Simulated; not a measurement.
# LaSe, r2SCAN: a self-consistent calculation at fixed positions

Program: an electronic-structure code (development build), plane waves with its own PAW datasets. The cell is disordered. It was generated, and needn't be a real material.

## Input

Lengths are in Å, energies in eV and positions fractional. Keys for the starting density, mixing and convergence are left out.

```yaml
crystal:
  lattice:
    - [3.961754, -0.409219, -0.492718]
    - [0.356485, 4.39787, 0.569288]
    - [0.113405, 0.982919, 3.49976]
  atoms:
    - { symbol: La, position: [0.395845, 0.449132, 0.568934] }
    - { symbol: Se, position: [0.899164, 0.884656, 0.821559] }
kpoints:
  mp_grid: { grid: [5, 5, 5], shift: [0.0, 0.5, 0.0] }
magnetization:
  spin_polarized: false
scf:
  occupations: { method: fermi_dirac }
  lower_state_search: "off"
hamiltonian:
  pseudopotentials: { kind: paw }
  xc: r2scan
basis:
  ecutwfc: 500
```

## Result

- Free energy: -11746.4844 eV per cell, -5873.2422 eV per atom (its zero depends on the PAW datasets)
- Energy extrapolated to zero smearing: -11746.4494 eV per cell
- Valence electrons: 27
- k-points at the start of the run: 63
- Spin: not polarised

Electrons near each atom are the smooth valence density's integral over a sphere (radii in Å: La 1.40, Se 1.40). The spheres may overlap, only waves up to 11 Å⁻¹ are summed, and the values aren't ionic charges.

| Atom | Electrons |
|---|---|
| La 1 | 8.20 |
| Se 2 | 15.12 |

Long-wave Fourier components of the smooth valence density, as the integral over the cell of the density times exp(-iG·r), in electrons:

| h k l | d, Å | Re | Im |
|---|---|---|---|
| 0 1 0 | 4.091 | 3.92 | 6.68 |
| 1 0 0 | 3.986 | 5.64 | 3.99 |
| 0 0 1 | 3.325 | 0.84 | 12.5 |
| 0 1 1 | 3.285 | 1.39 | 10.6 |
| 1 1 0 | 2.867 | 4.33 | 13.4 |
| 1 -1 0 | 2.843 | 14.0 | 0.25 |
| 1 0 -1 | 2.702 | 10.5 | -1.87 |
| 1 -1 -1 | 2.671 | 1.24 | -11.6 |
| 1 0 1 | 2.426 | 0.77 | 9.64 |
| 1 1 1 | 2.418 | -9.41 | 4.36 |
| 0 1 -1 | 2.194 | 9.21 | -1.93 |
| 0 2 1 | 2.160 | -8.80 | 4.11 |
| 0 2 0 | 2.046 | 2.24 | 8.76 |
| 2 0 0 | 1.993 | 2.67 | 8.74 |

This state isn't known to be the ground state.
